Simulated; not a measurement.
# Bi2Se2S, BLYP: a self-consistent calculation at fixed positions

Program: an electronic-structure code (development build), plane waves with its own PAW datasets. The cell is a known structure type with other elements put in, then strained and with its atoms displaced. It was generated, and needn't be a real material.

## Input

Lengths are in Å, energies in eV and positions fractional. Keys for the starting density, mixing and convergence are left out.

```yaml
crystal:
  lattice:
    - [4.180328, 0.033426, -0.021774]
    - [-2.061216, 3.528817, 0.057496]
    - [-2.131364, 1.290817, 9.532287]
  atoms:
    - { symbol: Bi, position: [0.145636, 0.939412, 0.300624] }
    - { symbol: Bi, position: [0.887379, 0.084686, 0.664566] }
    - { symbol: Se, position: [0.649693, 0.276516, 0.152407] }
    - { symbol: Se, position: [0.277601, 0.75125, 0.840963] }
    - { symbol: S, position: [0.508847, 0.484016, 0.50705] }
kpoints:
  mp_grid: { grid: [5, 5, 2], shift: [0.0, 0.0, 0.5] }
magnetization:
  spin_polarized: false
scf:
  occupations: { method: fermi_dirac }
  lower_state_search: "off"
hamiltonian:
  pseudopotentials: { kind: paw }
  xc: blyp
basis:
  ecutwfc: 420
```

## Result

- Free energy: -36718.3901 eV per cell, -7343.6780 eV per atom (its zero depends on the PAW datasets)
- Energy extrapolated to zero smearing: -36718.3882 eV per cell
- Valence electrons: 68
- k-points at the start of the run: 25
- Spin: not polarised

Electrons near each atom are the smooth valence density's integral over a sphere (radii in Å: Bi 1.40, Se 1.40, S 1.32). The spheres may overlap, only waves up to 11 Å⁻¹ are summed, and the values aren't ionic charges.

| Atom | Electrons |
|---|---|
| Bi 1 | 12.78 |
| Bi 2 | 12.71 |
| Se 3 | 15.07 |
| Se 4 | 14.93 |
| S 5 | 5.32 |

Long-wave Fourier components of the smooth valence density, as its integral over the cell times exp(-iG·r), in electrons:

| h k l | d, Å | Re | Im |
|---|---|---|---|
| 0 0 1 | 9.503 | 0.20 | -0.59 |
| 0 0 2 | 4.752 | -20.0 | -3.88 |
| 1 0 0 | 3.599 | 0.05 | -3.24 |
| 1 -1 -1 | 3.557 | 7.63 | -2.21 |
| 1 0 -1 | 3.511 | -13.1 | -6.33 |
| 0 1 0 | 3.506 | 11.0 | -1.41 |
| 0 1 1 | 3.461 | -16.8 | 1.56 |
| 1 -1 0 | 3.449 | -11.4 | -7.17 |
| 1 0 1 | 3.237 | -0.89 | 2.71 |
| 1 -1 -2 | 3.225 | 4.76 | 8.29 |
| 0 0 3 | 3.168 | -9.83 | 4.15 |
| 0 1 -1 | 3.140 | 7.79 | 0.84 |
| 1 0 -2 | 3.054 | -33.2 | 1.99 |
| 0 1 2 | 3.046 | -37.0 | -1.24 |

This state isn't known to be the ground state.
